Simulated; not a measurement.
# W2N4Sc4Ir4, r2SCAN: a self-consistent calculation at fixed positions

Program: an electronic-structure code (development build), plane waves with its own PAW datasets. The cell is a stack of two films. It was generated, and needn't be a real material.

## Input

Lengths are in Å, energies in eV and positions fractional. Keys for the starting density, mixing and convergence are left out.

```yaml
crystal:
  lattice:
    - [3.054968, -0.063145, -0.023746]
    - [0.665015, 2.784361, 0.009765]
    - [-0.196141, 0.13577, 25.159685]
  atoms:
    - { symbol: W, position: [0.630795, 0.317751, 0.043451] }
    - { symbol: W, position: [0.286423, 0.955055, 0.223374] }
    - { symbol: "N", position: [0.643499, 0.329289, 0.138929] }
    - { symbol: "N", position: [0.248243, 0.999487, 0.316193] }
    - { symbol: "N", position: [0.344272, 0.988201, 0.128679] }
    - { symbol: "N", position: [0.973125, 0.664321, 0.310545] }
    - { symbol: Sc, position: [0.210823, 0.543228, 0.489341] }
    - { symbol: Sc, position: [0.236996, 0.491868, 0.639294] }
    - { symbol: Sc, position: [0.264519, 0.551524, 0.789366] }
    - { symbol: Sc, position: [0.261986, 0.536683, 0.94237] }
    - { symbol: Ir, position: [0.741637, 0.045203, 0.415203] }
    - { symbol: Ir, position: [0.733985, 0.021423, 0.566225] }
    - { symbol: Ir, position: [0.742289, 0.05048, 0.714921] }
    - { symbol: Ir, position: [0.735107, 0.035618, 0.866283] }
kpoints:
  mp_grid: { grid: [6, 6, 1], shift: [0.0, 0.0, 0.0] }
magnetization:
  spin_polarized: false
scf:
  occupations: { method: cold, width: 0.1036 }
  lower_state_search: "off"
hamiltonian:
  pseudopotentials: { kind: paw }
  xc: r2scan
basis:
  ecutwfc: 500
```

## Result

- Free energy: -78682.7752 eV per cell, -5620.1982 eV per atom (its zero depends on the PAW datasets)
- Energy extrapolated to zero smearing: -78682.7768 eV per cell
- Valence electrons: 160
- k-points at the start of the run: 20
- Spin: not polarised

Electrons near each atom are the smooth valence density's integral over a sphere (radii in Å: W 1.40, N 1.02, Sc 1.40, Ir 1.40). The spheres may overlap, only waves up to 11 Å⁻¹ are summed, and the values aren't ionic charges.

| Atom | Electrons |
|---|---|
| W 1 | 12.07 |
| W 2 | 11.98 |
| N 3 | 4.74 |
| N 4 | 4.86 |
| N 5 | 4.77 |
| N 6 | 4.78 |
| Sc 7 | 9.90 |
| Sc 8 | 9.94 |
| Sc 9 | 9.89 |
| Sc 10 | 9.73 |
| Ir 11 | 15.79 |
| Ir 12 | 16.14 |
| Ir 13 | 16.13 |
| Ir 14 | 16.08 |

Long-wave Fourier components of the smooth valence density, as its integral over the cell times exp(-iG·r), in electrons:

| h k l | d, Å | Re | Im |
|---|---|---|---|
| 0 0 1 | 25.156 | -8.96 | 15.4 |
| 0 0 2 | 12.578 | 0.50 | 0.55 |
| 0 0 3 | 8.386 | -7.22 | 0.20 |
| 0 0 4 | 6.289 | -1.97 | 3.16 |
| 0 0 5 | 5.031 | -0.84 | -6.99 |
| 0 0 6 | 4.193 | -13.3 | -13.5 |
| 0 0 7 | 3.594 | 15.3 | -4.07 |
| 0 0 8 | 3.144 | -9.10 | 0.65 |
| 1 0 0 | 2.986 | -9.04 | 10.3 |
| 1 0 -1 | 2.971 | 0.98 | -6.60 |
| 1 0 1 | 2.959 | -21.2 | -4.59 |
| 1 0 -2 | 2.917 | -0.37 | 2.22 |
| 1 0 2 | 2.894 | -5.97 | 16.7 |
| 1 0 -3 | 2.828 | -11.7 | -3.54 |

This state isn't known to be the ground state.
